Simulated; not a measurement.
# YbS2Na, PBE0: a self-consistent calculation at fixed positions

Program: an electronic-structure code (development build), plane waves with its own PAW datasets. The cell is strained, with displaced atoms. It was generated, and needn't be a real material.

## Input

Lengths are in Å, energies in eV and positions fractional. Keys for the starting density, mixing and convergence are left out.

```yaml
crystal:
  lattice:
    - [3.958016, 0.002767, 0.083297]
    - [-1.976612, 3.469693, -0.044685]
    - [-1.837743, 1.14973, 6.511072]
  atoms:
    - { symbol: Yb, position: [0.970894, 0.003523, 0.985614] }
    - { symbol: S, position: [0.215026, 0.821942, 0.736716] }
    - { symbol: S, position: [0.69745, 0.211817, 0.241107] }
    - { symbol: Na, position: [0.503575, 0.47685, 0.487204] }
kpoints:
  mp_grid: { grid: [3, 3, 2], shift: [0, 0, 0] }
magnetization:
  spin_polarized: false
scf:
  occupations: { method: fermi_dirac }
hamiltonian:
  pseudopotentials: { kind: paw }
  xc: pbe0
basis:
  ecutwfc: 420
```

## Result

The hybrid ran on the mesh above. Its free energy and density were then corrected to a 5×5×3 mesh, by adding the change that a PBE run showed between the two meshes.

- Free energy: -17089.2383 eV per cell, -4272.3096 eV per atom (its zero depends on the PAW datasets)
- Valence electrons: 45
- k-points at the start of the run: 10
- Spin: not polarised

Electrons near each atom are the smooth valence density's integral over a sphere (radii in Å: Yb 1.40, S 1.32, Na 1.40). The spheres may overlap, only waves up to 11 Å⁻¹ are summed, and the values aren't ionic charges.

| Atom | Electrons |
|---|---|
| Yb 1 | 21.98 |
| S 2 | 5.35 |
| S 3 | 5.31 |
| Na 4 | 8.37 |

Long-wave Fourier components of the smooth valence density, as its integral over the cell times exp(-iG·r), in electrons:

| h k l | d, Å | Re | Im |
|---|---|---|---|
| 0 0 1 | 6.549 | 13.2 | 1.28 |
| 0 1 0 | 3.419 | 12.9 | -1.64 |
| 1 0 0 | 3.408 | 9.94 | 3.25 |
| 1 -1 -1 | 3.362 | 8.86 | 3.16 |
| 1 -1 0 | 3.281 | 18.2 | 0.11 |
| 0 0 2 | 3.275 | 17.7 | 3.35 |
| 0 1 1 | 3.271 | 18.1 | 2.95 |
| 1 0 -1 | 3.210 | 17.9 | -0.36 |
| 1 0 1 | 2.866 | 26.5 | 6.36 |
| 0 1 -1 | 2.837 | 26.7 | -2.16 |
| 1 -1 -2 | 2.766 | 25.9 | -0.63 |
| 1 -1 1 | 2.636 | 9.28 | 5.47 |
| 0 1 2 | 2.599 | 7.54 | 0.44 |
| 1 0 -2 | 2.543 | 8.91 | 1.20 |

This state isn't known to be the ground state.
